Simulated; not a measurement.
# Cu2Yb2O4, PBE +U: a self-consistent calculation at fixed positions

Program: an electronic-structure code (development build), plane waves with its own PAW datasets. The cell is a known structure type with other elements put in, at an estimated volume. It was generated, and needn't be a real material.

## Input

Lengths are in Å, energies in eV and positions fractional. Keys for the starting density, mixing and convergence are left out.

```yaml
crystal:
  lattice:
    - [3.68705974, -2.12872332, 5.48726839]
    - [-1.84352936, 3.19309004, 0.0]
    - [3.68705974, 2.12872332, -5.48726839]
  atoms:
    - { symbol: Cu, position: [0.0, 0.0, 0.0] }
    - { symbol: Cu, position: [0.5, 0.0, 0.5] }
    - { symbol: Yb, position: [0.0, 0.0, 0.5] }
    - { symbol: Yb, position: [0.5, 0.0, 0.0] }
    - { symbol: O, position: [0.216, 0.216, 0.892] }
    - { symbol: O, position: [0.716, 0.216, 0.392] }
    - { symbol: O, position: [0.284, 0.784, 0.608] }
    - { symbol: O, position: [0.784, 0.784, 0.108] }
kpoints:
  mp_grid: { grid: [4, 6, 3], shift: [0.0, 0.0, 0.5] }
magnetization:
  spin_polarized: true
scf:
  occupations: { method: fermi_dirac, width: 0.026 }
hamiltonian:
  pseudopotentials: { kind: paw }
  xc: pbe
  hubbard:
    projectors: all-electron-ortho-atomic
    sites:
      - { species: Cu, l: d, u_eff: 2.06 }
      - { species: Yb, l: f, u_eff: 3.09 }
      - { species: O, l: p, u_eff: 0.0 }
    v: [{ species: [Cu, O], l: [d, p], v: 0.88, r_cut: 2.133 }]
basis:
  ecutwfc: 420
```

## Result

- Free energy: -43114.8695 eV per cell, -5389.3587 eV per atom (its zero depends on the PAW datasets)
- Energy extrapolated to zero smearing: -43114.8684 eV per cell
- Valence electrons: 110
- k-points at the start of the run: 38
- Spin: collinear
- Total spin moment of the cell: about 2.0 μB

Electrons near each atom are the smooth valence density's integral over a sphere (radii in Å: Cu 1.40, Yb 1.40, O 0.95). The spheres may overlap, only waves up to 11 Å⁻¹ are summed, and the values aren't ionic charges. The spin moments are the program's own, from other spheres that don't overlap.

| Atom | Electrons | Spin moment, μB |
|---|---|---|
| Cu 1 | 19.29 | 0.07 |
| Cu 2 | 19.29 | 0.07 |
| Yb 3 | 21.92 | 0.79 |
| Yb 4 | 21.92 | 0.79 |
| O 5 | 5.72 | 0.06 |
| O 6 | 5.72 | 0.06 |
| O 7 | 5.72 | 0.06 |
| O 8 | 5.72 | 0.06 |

Long-wave Fourier components of the smooth valence density, as its integral over the cell times exp(-iG·r), in electrons:

| h k l | d, Å | Re | Im |
|---|---|---|---|
| 1 0 -1 | 5.487 | -17.0 | 0.00 |
| 1 -1 1 | 3.135 | 10.7 | 0.00 |
| 1 -1 -1 | 3.135 | 10.7 | 0.00 |
| 1 0 1 | 3.135 | 10.7 | 0.00 |
| 0 1 0 | 2.977 | 65.2 | 0.00 |
| 2 -1 0 | 2.977 | 65.2 | 0.00 |
| 0 0 2 | 2.977 | 65.2 | 0.00 |
| 2 0 -2 | 2.744 | 48.9 | 0.00 |
| 2 0 0 | 2.523 | 41.4 | 0.00 |
| 0 1 -2 | 2.523 | 41.4 | 0.00 |
| 2 -1 -2 | 2.523 | 41.4 | 0.00 |
| 3 -1 -1 | 2.292 | -15.8 | 0.00 |
| 1 1 -1 | 2.292 | -15.8 | 0.00 |
| 1 0 -3 | 2.292 | -15.8 | 0.00 |

This state isn't known to be the ground state.
